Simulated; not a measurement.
# Ti2Ge2Nd2, PBE +U: a self-consistent calculation at fixed positions

Program: an electronic-structure code (development build), plane waves with its own PAW datasets. The cell is a slab in vacuum. It was generated, and needn't be a real material.

## Input

Lengths are in Å, energies in eV and positions fractional. Keys for the starting density, mixing and convergence are left out.

```yaml
crystal:
  lattice:
    - [4.122288, 0.0, 0.0]
    - [-0.097833, 8.883663, 0.0]
    - [0.0, 0.0, 20.03670568]
  atoms:
    - { symbol: Ti, position: [0.274588, 0.13036, 0.51342456], spin: 1.0 }
    - { symbol: Ti, position: [0.732543, 0.018317, 0.42422143], spin: 1.0 }
    - { symbol: Ge, position: [0.752461, 0.299151, 0.47340207] }
    - { symbol: Ge, position: [0.262835, 0.837338, 0.4663017] }
    - { symbol: Nd, position: [0.772749, 0.849497, 0.57577857], spin: 3.0 }
    - { symbol: Nd, position: [0.261565, 0.500323, 0.54317855], spin: 3.0 }
kpoints:
  mp_grid: { grid: [5, 2, 1], shift: [0.0, 0.5, 0.0] }
magnetization:
  spin_polarized: true
scf:
  occupations: { method: fermi_dirac }
hamiltonian:
  pseudopotentials: { kind: paw }
  xc: pbe
  hubbard:
    projectors: all-electron-ortho-atomic
    sites:
      - { species: Nd, l: f, u_eff: 5.85 }
      - { species: Ti, l: d, u_eff: 2.34 }
efield:
  axis: 3
  dipole_correction: true
  amplitude: -0.114
basis:
  ecutwfc: 420
```

## Result

- Free energy: -28243.4797 eV per cell, -4707.2466 eV per atom (its zero depends on the PAW datasets)
- Energy extrapolated to zero smearing: -28243.4203 eV per cell
- Valence electrons: 80
- k-points at the start of the run: 5
- Spin: collinear
- Total spin moment of the cell: about 12.2 μB

Electrons near each atom are the smooth valence density's integral over a sphere (radii in Å: Ti 1.40, Ge 1.40, Nd 1.40). The spheres may overlap, only waves up to 11 Å⁻¹ are summed, and the values aren't ionic charges. The spin moments are the program's own, from other spheres that don't overlap.

| Atom | Electrons | Spin moment, μB |
|---|---|---|
| Ti 1 | 10.72 | 1.29 |
| Ti 2 | 10.68 | 1.40 |
| Ge 3 | 12.97 | -0.10 |
| Ge 4 | 12.96 | -0.11 |
| Nd 5 | 11.72 | 3.90 |
| Nd 6 | 11.68 | 3.87 |

Long-wave Fourier components of the smooth valence density, as the integral over the cell of the density times exp(-iG·r), in electrons:

| h k l | d, Å | Re | Im |
|---|---|---|---|
| 0 0 1 | 20.037 | -75.0 | 0.29 |
| 0 0 2 | 10.018 | 61.5 | 0.19 |
| 0 1 0 | 8.884 | 16.3 | -0.57 |
| 0 1 1 | 8.121 | -18.7 | -3.41 |
| 0 1 -1 | 8.121 | -10.3 | 6.66 |
| 0 0 3 | 6.679 | -43.4 | -1.63 |
| 0 1 2 | 6.647 | 16.7 | 4.74 |
| 0 1 -2 | 6.647 | 2.93 | -13.5 |
| 0 1 3 | 5.338 | -11.0 | -3.82 |
| 0 1 -3 | 5.338 | 3.59 | 19.3 |
| 0 0 4 | 5.009 | 25.3 | 3.65 |
| 0 2 0 | 4.442 | -0.17 | 14.9 |
| 0 1 4 | 4.363 | 3.73 | 1.50 |
| 0 1 -4 | 4.363 | -7.45 | -22.7 |

This state isn't known to be the ground state. An open f shell has many self-consistent states, and a run often ends in a higher one.
